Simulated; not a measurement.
# Ge2BaAl2, a composed functional: a self-consistent calculation at fixed positions

Program: an electronic-structure code (development build), plane waves with its own PAW datasets. The cell is strained, with displaced atoms. It was generated, and needn't be a real material.

## Input

Lengths are in Å, energies in eV and positions fractional. Keys for the starting density, mixing and convergence are left out.

```yaml
crystal:
  lattice:
    - [0.028063, 4.141071, -0.042276]
    - [4.232539, 0.028063, -0.010159]
    - [2.146629, 2.152518, -6.889342]
  atoms:
    - { symbol: Ge, position: [0.381295, 0.38593, 0.270285] }
    - { symbol: Ge, position: [0.651644, 0.612236, 0.728623] }
    - { symbol: Ba, position: [0.996192, 0.967988, 0.006855] }
    - { symbol: Al, position: [0.776272, 0.286923, 0.486172] }
    - { symbol: Al, position: [0.262187, 0.759255, 0.515403] }
kpoints:
  mp_grid: { grid: [5, 5, 3], shift: [0.0, 0.0, 0.0] }
magnetization:
  spin_polarized: false
scf:
  occupations: { method: tetrahedron }
  lower_state_search: "off"
hamiltonian:
  pseudopotentials: { kind: paw }
  xc:
    exchange: { pbe: { weight: 1.0, kappa: 0.911, mu: 0.1899 } }
    correlation: pbesol
basis:
  ecutwfc: 420
```

## Result

- Free energy: -15581.2507 eV per cell, -3116.2501 eV per atom (its zero depends on the PAW datasets)
- Valence electrons: 44
- k-points at the start of the run: 38
- Spin: not polarised

Electrons near each atom are the smooth valence density's integral over a sphere (radii in Å: Ge 1.40, Ba 1.40, Al 1.40). The spheres may overlap, only waves up to 11 Å⁻¹ are summed, and the values aren't ionic charges.

| Atom | Electrons |
|---|---|
| Ge 1 | 13.10 |
| Ge 2 | 13.10 |
| Ba 3 | 7.36 |
| Al 4 | 2.14 |
| Al 5 | 2.11 |

Long-wave Fourier components of the smooth valence density, as its integral over the cell times exp(-iG·r), in electrons:

| h k l | d, Å | Re | Im |
|---|---|---|---|
| 0 0 1 | 6.862 | 0.05 | -0.33 |
| 0 1 1 | 4.050 | -7.21 | 0.73 |
| 0 1 0 | 4.039 | -12.2 | 1.00 |
| 1 0 1 | 3.986 | -9.46 | 1.37 |
| 1 0 0 | 3.942 | -9.51 | 1.65 |
| 0 0 2 | 3.431 | -14.5 | -0.53 |
| 0 1 2 | 3.114 | 21.6 | 0.64 |
| 1 0 2 | 3.101 | 19.9 | -1.79 |
| 0 1 -1 | 3.100 | 18.5 | 0.88 |
| 1 0 -1 | 3.039 | 19.5 | -1.48 |
| 1 1 1 | 2.979 | 21.5 | -0.94 |
| 1 -1 0 | 2.940 | 21.3 | -2.68 |
| 1 1 2 | 2.751 | -1.50 | 0.66 |
| 1 1 0 | 2.716 | 3.47 | 0.43 |

This state isn't known to be the ground state.
